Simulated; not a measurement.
# In2Sb4S8Br2, PBE: a self-consistent calculation at fixed positions

Program: an electronic-structure code (development build), plane waves with its own PAW datasets. The cell matches entry 4001460 of the Crystallography Open Database, at 1.003 times its volume per atom.

## Input

Lengths are in Å, energies in eV and positions fractional. Keys for the starting density, mixing and convergence are left out.

```yaml
crystal:
  lattice:
    - [0.0, 3.871399, 0.0]
    - [10.099977, -1.9357, 0.0]
    - [-4.41752, 1.9357, -10.196797]
  atoms:
    - { symbol: In, position: [0.33668, 0.10714, 0.43378] }
    - { symbol: In, position: [0.66332, 0.89286, 0.56622] }
    - { symbol: Sb, position: [0.04659, 0.31008, 0.2169] }
    - { symbol: Sb, position: [0.95341, 0.68992, 0.7831] }
    - { symbol: Sb, position: [0.70494, 0.31292, 0.90304] }
    - { symbol: Sb, position: [0.29506, 0.68708, 0.09696] }
    - { symbol: S, position: [0.2123, 0.0764, 0.6518] }
    - { symbol: S, position: [0.7877, 0.9236, 0.3482] }
    - { symbol: S, position: [0.3195, 0.5075, 0.8685] }
    - { symbol: S, position: [0.6805, 0.4925, 0.1315] }
    - { symbol: S, position: [0.1013, 0.1779, 0.9753] }
    - { symbol: S, position: [0.8987, 0.8221, 0.0247] }
    - { symbol: S, position: [0.4634, 0.139, 0.2122] }
    - { symbol: S, position: [0.5366, 0.861, 0.7878] }
    - { symbol: Br, position: [0.89602, 0.32676, 0.53472] }
    - { symbol: Br, position: [0.10398, 0.67324, 0.46528] }
kpoints:
  mp_grid: { grid: [5, 2, 2], shift: [0.0, 0.0, 0.5] }
magnetization:
  spin_polarized: false
scf:
  occupations: { method: fermi_dirac }
  lower_state_search: "off"
hamiltonian:
  pseudopotentials: { kind: paw }
  xc: pbe
basis:
  ecutwfc: 420
```

## Result

- Free energy: -49923.2418 eV per cell, -3120.2026 eV per atom (its zero depends on the PAW datasets)
- Energy extrapolated to zero smearing: -49923.2416 eV per cell
- Valence electrons: 148
- k-points at the start of the run: 10
- Spin: not polarised

Electrons near each atom are the smooth valence density's integral over a sphere (radii in Å: In 1.40, Sb 1.40, S 1.32, Br 1.40). The spheres may overlap, only waves up to 11 Å⁻¹ are summed, and the values aren't ionic charges.

| Atom | Electrons |
|---|---|
| In 1 | 11.41 |
| In 2 | 11.41 |
| Sb 3 | 12.94 |
| Sb 4 | 12.94 |
| Sb 5 | 12.91 |
| Sb 6 | 12.91 |
| S 7 | 5.32 |
| S 8 | 5.32 |
| S 9 | 5.29 |
| S 10 | 5.29 |
| S 11 | 5.29 |
| S 12 | 5.29 |
| S 13 | 5.29 |
| S 14 | 5.29 |
| Br 15 | 6.07 |
| Br 16 | 6.07 |

Long-wave Fourier components of the smooth valence density, as its integral over the cell times exp(-iG·r), in electrons:

| h k l | d, Å | Re | Im |
|---|---|---|---|
| 0 0 1 | 10.197 | 8.67 | 0.00 |
| 0 1 0 | 9.268 | 2.64 | 0.00 |
| 0 1 -1 | 8.822 | -11.9 | 0.00 |
| 0 1 1 | 5.805 | -41.5 | 0.00 |
| 0 1 -2 | 5.481 | -4.24 | 0.00 |
| 0 0 2 | 5.098 | 6.56 | 0.00 |
| 0 2 -1 | 5.040 | -14.0 | 0.00 |
| 0 2 0 | 4.634 | -27.2 | 0.00 |
| 0 2 -2 | 4.411 | 0.83 | 0.00 |
| 0 1 2 | 3.865 | 19.1 | 0.00 |
| 1 0 0 | 3.781 | 8.67 | 0.00 |
| 1 -1 1 | 3.781 | 8.67 | 0.00 |
| 0 1 -3 | 3.702 | -18.6 | 0.00 |
| 0 2 1 | 3.701 | -19.6 | 0.00 |

This state isn't known to be the ground state.
